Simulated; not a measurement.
# GaCoSe4Cu2, PBE +U: a self-consistent calculation at fixed positions

Program: an electronic-structure code (development build), plane waves with its own PAW datasets. The cell is a known structure type with other elements put in, then strained and with its atoms displaced. It was generated, and needn't be a real material.

## Input

Lengths are in Å, energies in eV and positions fractional. Keys for the starting density, mixing and convergence are left out.

```yaml
crystal:
  lattice:
    - [0.033536, 5.590603, 0.029607]
    - [5.540155, 0.033536, 0.045179]
    - [2.741675, 2.782468, -5.56165]
  atoms:
    - { symbol: Ga, position: [0.530049, 0.481422, 0.012924] }
    - { symbol: Co, position: [0.01152, 0.979429, 0.006257], spin: 3, spin_axis: [1.0, 0.0, 0.0] }
    - { symbol: Se, position: [0.359582, 0.379423, 0.754263] }
    - { symbol: Se, position: [0.667669, 0.13474, 0.247005] }
    - { symbol: Se, position: [0.885566, 0.91675, 0.716144] }
    - { symbol: Se, position: [0.12555, 0.612431, 0.271932] }
    - { symbol: Cu, position: [0.751203, 0.231988, 0.477426], spin: 1, spin_axis: [-0.5, 0.86602, 0.0] }
    - { symbol: Cu, position: [0.246342, 0.76668, 0.494972], spin: 1, spin_axis: [-0.49999, -0.86603, 0.0] }
kpoints:
  mp_grid: { grid: [4, 4, 3], shift: [0.5, 0.0, 0.5] }
magnetization:
  noncollinear: true
  spin_orbit: false
scf:
  occupations: { method: fermi_dirac, width: 0.0261 }
hamiltonian:
  pseudopotentials: { kind: paw }
  xc: pbe
  hubbard:
    projectors: all-electron-ortho-atomic
    sites:
      - { species: Co, l: d, u_eff: 4.82 }
      - { species: Cu, l: d, u_eff: 1.7 }
basis:
  ecutwfc: 420
```

## Result

- Free energy: -44035.1042 eV per cell, -5504.3880 eV per atom (its zero depends on the PAW datasets)
- Energy extrapolated to zero smearing: -44035.1007 eV per cell
- Valence electrons: 132
- k-points at the start of the run: 48
- Spin: spinor wavefunctions
- Total spin moment of the cell: about (2.0, 0.0, 0.0) μB

Electrons near each atom are the smooth valence density's integral over a sphere (radii in Å: Ga 1.40, Co 1.39, Se 1.40, Cu 1.40). The spheres may overlap, only waves up to 11 Å⁻¹ are summed, and the values aren't ionic charges. The spin moments are the program's own, under a smooth weight round each atom that overlaps its neighbours', so an atom can show some of a neighbour's spin and they needn't add up to the total.

| Atom | Electrons | Spin moment (x, y, z), μB |
|---|---|---|
| Ga 1 | 12.01 | 0.01, 0.00, 0.00 |
| Co 2 | 16.29 | 2.36, 0.00, 0.00 |
| Se 3 | 15.07 | -0.06, 0.00, 0.00 |
| Se 4 | 15.48 | -0.03, 0.00, 0.00 |
| Se 5 | 15.19 | -0.06, 0.00, 0.00 |
| Se 6 | 15.14 | -0.04, 0.00, 0.00 |
| Cu 7 | 19.05 | -0.11, 0.00, 0.00 |
| Cu 8 | 18.63 | -0.13, 0.00, 0.00 |

Eigenvalues of the Hubbard occupation matrices (spin and orbital together):

- Co 2 3d: 0.15 0.17 0.17 0.98 0.99 0.99 0.99 0.99 0.99 0.99
- Cu 7 3d: 0.94 0.95 0.96 0.97 0.98 0.99 0.99 0.99 0.99 0.99
- Cu 8 3d: 0.93 0.95 0.96 0.98 0.98 0.99 0.99 0.99 0.99 0.99

Long-wave Fourier components of the smooth valence density, as its integral over the cell times exp(-iG·r), in electrons:

| h k l | d, Å | Re | Im |
|---|---|---|---|
| 0 0 1 | 5.598 | -12.3 | -4.69 |
| 1 0 0 | 5.022 | 9.04 | 1.59 |
| 0 1 0 | 4.997 | 8.09 | -3.28 |
| 1 0 1 | 4.981 | 5.69 | -0.65 |
| 0 1 1 | 4.933 | -1.62 | 0.22 |
| 1 1 1 | 3.958 | -8.24 | -8.19 |
| 1 -1 0 | 3.912 | -8.64 | 1.66 |
| 1 1 0 | 3.261 | 58.1 | 44.9 |
| 1 -1 1 | 3.212 | 49.9 | 40.1 |
| 1 1 2 | 3.204 | 46.5 | -41.6 |
| 1 -1 -1 | 3.200 | 50.7 | -51.4 |
| 1 0 -1 | 3.119 | -4.94 | 1.37 |
| 0 1 -1 | 3.119 | -0.02 | -4.45 |
| 1 0 2 | 3.089 | 4.53 | -0.93 |

This state isn't known to be the ground state.
